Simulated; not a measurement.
# HoH2, PBEsol with spin-orbit coupling: a self-consistent calculation at fixed positions

Program: an electronic-structure code (development build), plane waves with its own PAW datasets. The cell is a known structure type with other elements put in, at an estimated volume. It was generated, and needn't be a real material.

## Input

Lengths are in Å, energies in eV and positions fractional. Keys for the starting density, mixing and convergence are left out.

```yaml
crystal:
  lattice:
    - [-1.98001745, 1.98001745, 2.42914375]
    - [1.98001745, -1.98001745, 2.42914375]
    - [1.98001745, 1.98001745, -2.42914375]
  atoms:
    - { symbol: Ho, position: [0.0, 0.0, 0.0], spin: 4, spin_axis: [0.53413, 0.53413, -0.65529] }
    - { symbol: H, position: [0.75, 0.25, 0.5] }
    - { symbol: H, position: [0.25, 0.75, 0.5] }
kpoints:
  mp_grid: { grid: [6, 6, 6], shift: [0.5, 0.5, 0.5] }
magnetization:
  noncollinear: true
  spin_orbit: true
scf:
  occupations: { method: fermi_dirac }
hamiltonian:
  pseudopotentials: { kind: paw_fr }
  xc: pbesol
basis:
  ecutwfc: 420
```

## Result

- Free energy: -11254.0326 eV per cell, -3751.3442 eV per atom (its zero depends on the PAW datasets)
- Energy extrapolated to zero smearing: -11253.9748 eV per cell
- Valence electrons: 23
- k-points at the start of the run: 63
- Spin: spinor wavefunctions
- Total spin moment of the cell: about (1.5, 1.5, -2.6) μB

Electrons near each atom are the smooth valence density's integral over a sphere (radii in Å: Ho 1.40, H 0.66). The spheres may overlap, only waves up to 11 Å⁻¹ are summed, and the values aren't ionic charges. The spin moments are the program's own, under a smooth weight round each atom that overlaps its neighbours', so an atom can show some of a neighbour's spin and they needn't add up to the total.

| Atom | Electrons | Spin moment (x, y, z), μB |
|---|---|---|
| Ho 1 | 18.83 | 1.48, 1.48, -2.52 |
| H 2 | 0.65 | 0.04, 0.04, -0.06 |
| H 3 | 0.65 | 0.04, 0.04, -0.06 |

Long-wave Fourier components of the smooth valence density, as the integral over the cell of the density times exp(-iG·r), in electrons:

| h k l | d, Å | Re | Im |
|---|---|---|---|
| 0 1 0 | 3.070 | 13.7 | 0.00 |
| 0 1 -1 | 3.070 | 13.7 | 0.00 |
| 1 0 0 | 3.070 | 13.7 | 0.00 |
| 1 0 -1 | 3.070 | 13.7 | 0.00 |
| 0 0 1 | 2.800 | 11.4 | 0.00 |
| 1 -1 0 | 2.800 | 11.4 | 0.00 |
| 1 1 -1 | 2.429 | 10.3 | 0.00 |
| 1 -1 1 | 1.980 | 10.2 | 0.00 |
| 1 -1 -1 | 1.980 | 10.2 | 0.00 |
| 0 2 -1 | 1.835 | 9.19 | 0.00 |
| 1 1 0 | 1.835 | 9.19 | 0.00 |
| 1 1 -2 | 1.835 | 9.20 | 0.00 |
| 2 0 -1 | 1.835 | 9.19 | 0.00 |
| 0 1 1 | 1.664 | 7.24 | 0.00 |

This state isn't known to be the ground state. An open f shell has many self-consistent states, and a run often ends in a higher one.
